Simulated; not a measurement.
# Zn2Cl4, a composed functional: a self-consistent calculation at fixed positions

Program: an electronic-structure code (development build), plane waves with its own PAW datasets. The cell is strained, with displaced atoms. It was generated, and needn't be a real material.

## Input

Lengths are in Å, energies in eV and positions fractional. Keys for the starting density, mixing and convergence are left out.

```yaml
crystal:
  lattice:
    - [3.686773, -0.011012, 0.070895]
    - [-0.011012, 3.819903, -0.063955]
    - [0.204446, -0.184434, 10.413848]
  atoms:
    - { symbol: Zn, position: [0.997275, 0.97194, 0.992882] }
    - { symbol: Zn, position: [0.551724, 0.476709, 0.483061] }
    - { symbol: Cl, position: [0.998409, 0.509416, 0.132838] }
    - { symbol: Cl, position: [0.035162, 0.572137, 0.602085] }
    - { symbol: Cl, position: [0.517681, 0.995798, 0.398022] }
    - { symbol: Cl, position: [0.511351, 0.974361, 0.890789] }
kpoints:
  mp_grid: { grid: [4, 4, 1], shift: [0, 0, 0] }
magnetization:
  spin_polarized: false
scf:
  occupations: { method: fermi_dirac, width: 0.0155 }
hamiltonian:
  pseudopotentials: { kind: paw }
  xc:
    exchange: pbe
    correlation: pbe
    exx: { coeff: 0.449, omega: 0.108 }
basis:
  ecutwfc: 420
```

## Result

The hybrid ran on the mesh above. Its free energy and density were then corrected to a 5×5×2 mesh, by adding the change that a PBE run showed between the two meshes.

- Free energy: -10967.9899 eV per cell, -1827.9983 eV per atom (its zero depends on the PAW datasets)
- Valence electrons: 52
- k-points at the start of the run: 10
- Spin: not polarised

Electrons near each atom are the smooth valence density's integral over a sphere (radii in Å: Zn 1.40, Cl 1.28). The spheres may overlap, only waves up to 11 Å⁻¹ are summed, and the values aren't ionic charges.

| Atom | Electrons |
|---|---|
| Zn 1 | 11.54 |
| Zn 2 | 11.86 |
| Cl 3 | 6.26 |
| Cl 4 | 6.35 |
| Cl 5 | 6.48 |
| Cl 6 | 6.41 |

Long-wave Fourier components of the smooth valence density, as its integral over the cell times exp(-iG·r), in electrons:

| h k l | d, Å | Re | Im |
|---|---|---|---|
| 0 0 1 | 10.403 | -1.02 | -1.44 |
| 0 0 2 | 5.202 | 24.0 | 2.85 |
| 0 1 0 | 3.818 | 0.34 | 3.40 |
| 1 0 0 | 3.685 | 0.40 | 2.97 |
| 0 1 -1 | 3.625 | 19.4 | -0.30 |
| 0 1 1 | 3.545 | 16.2 | 4.33 |
| 1 0 1 | 3.516 | 18.0 | -1.57 |
| 0 0 3 | 3.468 | -2.09 | -0.43 |
| 1 0 -1 | 3.432 | 15.9 | -2.56 |
| 0 1 -2 | 3.130 | 0.07 | -12.3 |
| 1 0 2 | 3.063 | -2.46 | -12.3 |
| 0 1 2 | 3.029 | 2.46 | 13.5 |
| 1 0 -2 | 2.953 | 1.44 | 17.0 |
| 1 -1 0 | 2.658 | 3.41 | -4.64 |

This state isn't known to be the ground state.
